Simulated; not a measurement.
# BeK4As2, a composed functional: a self-consistent calculation at fixed positions

Program: an electronic-structure code (development build), plane waves with its own PAW datasets. The cell is strained, with displaced atoms. It was generated, and needn't be a real material.

## Input

Lengths are in Å, energies in eV and positions fractional. Keys for the starting density, mixing and convergence are left out.

```yaml
crystal:
  lattice:
    - [2.805497, 4.899744, 0.036674]
    - [-2.9086, 4.959271, -0.074562]
    - [0.202768, -3.319451, 8.843707]
  atoms:
    - { symbol: Be, position: [0.996173, 0.002755, 0.019459] }
    - { symbol: K, position: [0.360995, 0.38466, 0.117814] }
    - { symbol: K, position: [0.586176, 0.640601, 0.8726] }
    - { symbol: As, position: [0.072423, 0.109242, 0.225183] }
    - { symbol: As, position: [0.907448, 0.968777, 0.758842] }
    - { symbol: K, position: [0.21368, 0.228347, 0.59258] }
    - { symbol: K, position: [0.807969, 0.809631, 0.374358] }
kpoints:
  mp_grid: { grid: [4, 4, 2], shift: [0.0, 0.5, 0.5] }
magnetization:
  spin_polarized: false
scf:
  occupations: { method: fermi_dirac }
  lower_state_search: "off"
hamiltonian:
  pseudopotentials: { kind: paw }
  xc: { exchange: { rpw86: 0.13, rpbe: 0.87 }, correlation: lyp }
basis:
  ecutwfc: 420
```

## Result

- Free energy: -16007.6084 eV per cell, -2286.8012 eV per atom (its zero depends on the PAW datasets)
- Energy extrapolated to zero smearing: -16007.6076 eV per cell
- Valence electrons: 68
- k-points at the start of the run: 16
- Spin: not polarised

Electrons near each atom are the smooth valence density's integral over a sphere (radii in Å: Be 1.31, K 1.40, As 1.40). The spheres may overlap, only waves up to 11 Å⁻¹ are summed, and the values aren't ionic charges.

| Atom | Electrons |
|---|---|
| Be 1 | 2.33 |
| K 2 | 7.84 |
| K 3 | 7.84 |
| As 4 | 14.29 |
| As 5 | 13.98 |
| K 6 | 7.83 |
| K 7 | 7.83 |

Long-wave Fourier components of the smooth valence density, as its integral over the cell times exp(-iG·r), in electrons:

| h k l | d, Å | Re | Im |
|---|---|---|---|
| 0 0 1 | 8.826 | 3.95 | -0.90 |
| 0 1 0 | 4.867 | 18.0 | -5.38 |
| 1 1 -1 | 4.851 | 18.7 | -6.80 |
| 1 0 0 | 4.841 | 17.4 | -0.56 |
| 0 1 -1 | 4.724 | 3.35 | -1.32 |
| 1 1 0 | 4.608 | 5.06 | -0.51 |
| 1 0 -1 | 4.550 | 3.77 | 2.12 |
| 0 0 2 | 4.413 | -20.5 | -2.21 |
| 1 0 1 | 3.994 | -16.1 | -3.49 |
| 1 1 -2 | 3.966 | -16.4 | 0.87 |
| 0 1 1 | 3.913 | -13.9 | 1.81 |
| 0 1 -2 | 3.699 | 3.04 | 1.42 |
| 1 1 1 | 3.595 | 3.96 | 2.07 |
| 1 0 -2 | 3.544 | 2.31 | -1.49 |

This state isn't known to be the ground state.
